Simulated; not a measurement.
# Co2TaGa, a composed functional: a self-consistent calculation at fixed positions

Program: an electronic-structure code (development build), plane waves with its own PAW datasets. The cell matches entry 1524886 of the Crystallography Open Database, at 1.044 times its volume per atom.

## Input

Lengths are in Å, energies in eV and positions fractional. Keys for the starting density, mixing and convergence are left out.

```yaml
crystal:
  lattice:
    - [0.0, 3.004241, 3.004241]
    - [3.004241, 0.0, 3.004241]
    - [3.004241, 3.004241, 0.0]
  atoms:
    - { symbol: Co, position: [0.25, 0.25, 0.25] }
    - { symbol: Co, position: [0.75, 0.75, 0.75] }
    - { symbol: Ta, position: [0.5, 0.5, 0.5] }
    - { symbol: Ga, position: [0.0, 0.0, 0.0] }
kpoints:
  mp_grid: { grid: [3, 3, 3], shift: [0, 0, 0] }
magnetization:
  spin_polarized: false
scf:
  occupations: { method: fermi_dirac }
hamiltonian:
  pseudopotentials: { kind: paw }
  xc: { exchange: pbesol, correlation: pbesol, exx: { coeff: 0.088 } }
basis:
  ecutwfc: 420
```

## Result

The hybrid ran on the mesh above. Its free energy and density were then corrected to a 5×5×5 mesh, by adding the change that a PBEsol run showed between the two meshes.

- Free energy: -23757.4958 eV per cell, -5939.3740 eV per atom (its zero depends on the PAW datasets)
- Valence electrons: 60
- k-points at the start of the run: 4
- Spin: not polarised

Electrons near each atom are the smooth valence density's integral over a sphere (radii in Å: Co 1.39, Ta 1.40, Ga 1.40). The spheres may overlap, only waves up to 11 Å⁻¹ are summed, and the values aren't ionic charges.

| Atom | Electrons |
|---|---|
| Co 1 | 17.03 |
| Co 2 | 17.03 |
| Ta 3 | 11.30 |
| Ga 4 | 12.44 |

Long-wave Fourier components of the smooth valence density, as the integral over the cell of the density times exp(-iG·r), in electrons:

| h k l | d, Å | Re | Im |
|---|---|---|---|
| 0 0 1 | 3.469 | 2.18 | 0.00 |
| 0 1 0 | 3.469 | 2.18 | 0.00 |
| 1 0 0 | 3.469 | 2.18 | 0.00 |
| 1 1 1 | 3.469 | 2.18 | 0.00 |
| 0 1 1 | 3.004 | -9.72 | 0.00 |
| 1 0 1 | 3.004 | -9.72 | 0.00 |
| 1 1 0 | 3.004 | -9.72 | 0.00 |
| 0 1 -1 | 2.124 | 31.2 | 0.00 |
| 1 0 -1 | 2.124 | 31.2 | 0.00 |
| 1 1 2 | 2.124 | 31.2 | 0.00 |
| 1 2 1 | 2.124 | 31.2 | 0.00 |
| 1 -1 0 | 2.124 | 31.2 | 0.00 |
| 2 1 1 | 2.124 | 31.2 | 0.00 |
| 0 1 2 | 1.812 | 3.67 | 0.00 |

This state isn't known to be the ground state. Spin polarisation was switched off, and a magnetic state may lie much lower.
